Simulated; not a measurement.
# H2Hf, PBE: a self-consistent calculation at fixed positions

Program: an electronic-structure code (development build), plane waves with its own PAW datasets. The cell is a known structure type with other elements put in, then strained and with its atoms displaced. It was generated, and needn't be a real material.

## Input

Lengths are in Å, energies in eV and positions fractional. Keys for the starting density, mixing and convergence are left out.

```yaml
crystal:
  lattice:
    - [0.002646, 2.505529, 2.513788]
    - [2.510796, 0.000641, 2.515793]
    - [2.503079, 2.499816, 0.008358]
  atoms:
    - { symbol: H, position: [0.259151, 0.210317, 0.258415] }
    - { symbol: H, position: [0.766042, 0.7255, 0.774599] }
    - { symbol: Hf, position: [0.016489, 0.994688, 0.969584] }
kpoints:
  mp_grid: { grid: [6, 6, 6], shift: [0.5, 0.0, 0.0] }
magnetization:
  spin_polarized: false
scf:
  occupations: { method: methfessel_paxton, width: 0.0109 }
  lower_state_search: "off"
hamiltonian:
  pseudopotentials: { kind: paw }
  xc: pbe
basis:
  ecutwfc: 420
```

## Result

- Free energy: -15754.0987 eV per cell, -5251.3662 eV per atom (its zero depends on the PAW datasets)
- Energy extrapolated to zero smearing: -15754.0987 eV per cell
- Valence electrons: 28
- k-points at the start of the run: 108
- Spin: not polarised

Electrons near each atom are the smooth valence density's integral over a sphere (radii in Å: H 0.66, Hf 1.40). The spheres may overlap, only waves up to 11 Å⁻¹ are summed, and the values aren't ionic charges.

| Atom | Electrons |
|---|---|
| H 1 | 0.68 |
| H 2 | 0.68 |
| Hf 3 | 23.86 |

Long-wave Fourier components of the smooth valence density, as its integral over the cell times exp(-iG·r), in electrons:

| h k l | d, Å | Re | Im |
|---|---|---|---|
| 1 1 1 | 2.898 | 16.6 | 2.04 |
| 0 1 0 | 2.897 | 16.9 | 0.57 |
| 1 0 0 | 2.894 | 16.8 | -1.75 |
| 0 0 1 | 2.885 | 16.6 | 3.21 |
| 1 1 0 | 2.511 | 14.0 | -1.22 |
| 0 1 1 | 2.506 | 13.6 | 3.28 |
| 1 0 1 | 2.502 | 14.0 | 1.56 |
| 1 2 1 | 1.777 | 11.0 | 1.77 |
| 2 1 1 | 1.775 | 11.2 | 0.13 |
| 1 -1 0 | 1.772 | 11.0 | -1.64 |
| 0 1 -1 | 1.770 | 11.0 | -1.39 |
| 1 0 -1 | 1.770 | 10.7 | -2.99 |
| 1 1 2 | 1.769 | 10.6 | 3.10 |
| 2 2 1 | 1.516 | 8.08 | 0.41 |

This state isn't known to be the ground state.
